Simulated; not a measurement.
# Ge2O8Cd2Li4, r2SCAN: a self-consistent calculation at fixed positions

Program: an electronic-structure code (development build), plane waves with its own PAW datasets. The cell is disordered. It was generated, and needn't be a real material.

## Input

Lengths are in Å, energies in eV and positions fractional. Keys for the starting density, mixing and convergence are left out.

```yaml
crystal:
  lattice:
    - [5.208513, -1.163226, -0.856407]
    - [0.546247, 5.981623, -1.382683]
    - [-0.721768, 0.969037, 5.82732]
  atoms:
    - { symbol: Ge, position: [0.27233, 0.74238, 0.954582] }
    - { symbol: Ge, position: [0.043438, 0.513242, 0.180469] }
    - { symbol: O, position: [0.650231, 0.545001, 0.182254] }
    - { symbol: O, position: [0.851469, 0.906641, 0.565405] }
    - { symbol: O, position: [0.527637, 0.03218, 0.809957] }
    - { symbol: O, position: [0.189564, 0.068291, 0.764326] }
    - { symbol: O, position: [0.129034, 0.090381, 0.37022] }
    - { symbol: O, position: [0.724899, 0.255791, 0.032082] }
    - { symbol: Cd, position: [0.731015, 0.640366, 0.779471] }
    - { symbol: Cd, position: [0.22122, 0.408028, 0.625783] }
    - { symbol: Li, position: [0.421558, 0.857103, 0.404238] }
    - { symbol: Li, position: [0.372626, 0.202882, 0.138575] }
    - { symbol: Li, position: [0.71697, 0.235217, 0.554316] }
    - { symbol: Li, position: [0.74157, 0.925543, 0.156131] }
    - { symbol: O, position: [0.985747, 0.24435, 0.910993] }
    - { symbol: O, position: [0.477748, 0.506604, 0.392859] }
kpoints:
  mp_grid: { grid: [4, 3, 3], shift: [0.5, 0.0, 0.0] }
magnetization:
  spin_polarized: false
scf:
  occupations: { method: fermi_dirac }
  lower_state_search: "off"
hamiltonian:
  pseudopotentials: { kind: paw }
  xc: r2scan
basis:
  ecutwfc: 500
```

## Result

- Free energy: -30492.0380 eV per cell, -1905.7524 eV per atom (its zero depends on the PAW datasets)
- Energy extrapolated to zero smearing: -30491.9394 eV per cell
- Valence electrons: 128
- k-points at the start of the run: 18
- Spin: not polarised

Electrons near each atom are the smooth valence density's integral over a sphere (radii in Å: Ge 1.40, O 0.95, Cd 1.40, Li 1.40). The spheres may overlap, only waves up to 11 Å⁻¹ are summed, and the values aren't ionic charges.

| Atom | Electrons |
|---|---|
| Ge 1 | 12.82 |
| Ge 2 | 12.99 |
| O 3 | 5.46 |
| O 4 | 5.44 |
| O 5 | 5.41 |
| O 6 | 5.36 |
| O 7 | 5.47 |
| O 8 | 5.45 |
| Cd 9 | 18.78 |
| Cd 10 | 18.82 |
| Li 11 | 2.91 |
| Li 12 | 2.93 |
| Li 13 | 2.77 |
| Li 14 | 2.93 |
| O 15 | 5.47 |
| O 16 | 5.55 |

Long-wave Fourier components of the smooth valence density, as the integral over the cell of the density times exp(-iG·r), in electrons:

| h k l | d, Å | Re | Im |
|---|---|---|---|
| 0 1 0 | 6.106 | -25.4 | 3.14 |
| 0 0 1 | 5.633 | 7.98 | 19.6 |
| 1 0 0 | 5.109 | 6.32 | -7.32 |
| 1 0 -1 | 4.569 | 2.21 | 11.0 |
| 0 1 -1 | 4.375 | 4.06 | 6.13 |
| 1 -1 0 | 4.163 | 7.91 | 9.81 |
| 0 1 1 | 3.939 | -4.59 | 12.1 |
| 1 1 0 | 3.712 | -13.0 | -7.26 |
| 1 -1 -1 | 3.692 | -24.9 | -22.4 |
| 1 1 -1 | 3.626 | 3.99 | -0.47 |
| 1 0 1 | 3.301 | -0.31 | 3.51 |
| 1 -1 1 | 3.086 | -28.3 | 4.11 |
| 0 2 0 | 3.053 | 10.2 | -9.46 |
| 1 0 -2 | 2.880 | 0.58 | -0.14 |

This state isn't known to be the ground state.
